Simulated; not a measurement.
# YSi2Rh2, HSE06: a self-consistent calculation at fixed positions

Program: an electronic-structure code (development build), plane waves with its own PAW datasets. The cell is strained, with displaced atoms. It was generated, and needn't be a real material.

## Input

Lengths are in Å, energies in eV and positions fractional. Keys for the starting density, mixing and convergence are left out.

```yaml
crystal:
  lattice:
    - [0.096682, 4.091599, -0.014022]
    - [3.984775, 0.096682, 0.031852]
    - [2.001535, 2.111394, -4.999196]
  atoms:
    - { symbol: "Y", position: [0.978196, 0.001157, 0.018409] }
    - { symbol: Si, position: [0.387462, 0.359441, 0.254805] }
    - { symbol: Si, position: [0.607861, 0.622222, 0.758179] }
    - { symbol: Rh, position: [0.744788, 0.220171, 0.515272] }
    - { symbol: Rh, position: [0.253141, 0.760584, 0.506052] }
kpoints:
  mp_grid: { grid: [3, 3, 3], shift: [0, 0, 0] }
magnetization:
  spin_polarized: false
scf:
  occupations: { method: methfessel_paxton, width: 0.1284 }
hamiltonian:
  pseudopotentials: { kind: paw }
  xc: hse06
basis:
  ecutwfc: 420
```

## Result

The hybrid ran on the mesh above. Its free energy and density were then corrected to a 5×5×4 mesh, by adding the change that a PBE run showed between the two meshes.

- Free energy: -17939.3320 eV per cell, -3587.8664 eV per atom (its zero depends on the PAW datasets)
- Valence electrons: 53
- k-points at the start of the run: 14
- Spin: not polarised

Electrons near each atom are the smooth valence density's integral over a sphere (radii in Å: Y 1.40, Si 1.40, Rh 1.40). The spheres may overlap, only waves up to 11 Å⁻¹ are summed, and the values aren't ionic charges.

| Atom | Electrons |
|---|---|
| Y 1 | 8.83 |
| Si 2 | 3.90 |
| Si 3 | 3.94 |
| Rh 4 | 16.67 |
| Rh 5 | 16.67 |

Long-wave Fourier components of the smooth valence density, as its integral over the cell times exp(-iG·r), in electrons:

| h k l | d, Å | Re | Im |
|---|---|---|---|
| 0 0 1 | 5.008 | -20.4 | 0.98 |
| 1 0 1 | 3.795 | 4.21 | 0.22 |
| 1 0 0 | 3.775 | 3.07 | 0.86 |
| 0 1 0 | 3.720 | 7.32 | -0.01 |
| 0 1 1 | 3.679 | 1.36 | -0.82 |
| 1 1 1 | 2.923 | -13.9 | 0.14 |
| 1 -1 0 | 2.786 | -13.6 | 1.68 |
| 1 0 2 | 2.595 | 5.88 | -0.54 |
| 0 1 -1 | 2.579 | 2.28 | 0.17 |
| 1 0 -1 | 2.576 | 5.95 | 1.20 |
| 0 1 2 | 2.538 | 6.03 | -1.10 |
| 1 1 0 | 2.531 | 22.1 | 1.74 |
| 1 1 2 | 2.517 | 22.0 | -1.62 |
| 0 0 2 | 2.504 | 20.5 | -3.24 |

This state isn't known to be the ground state.
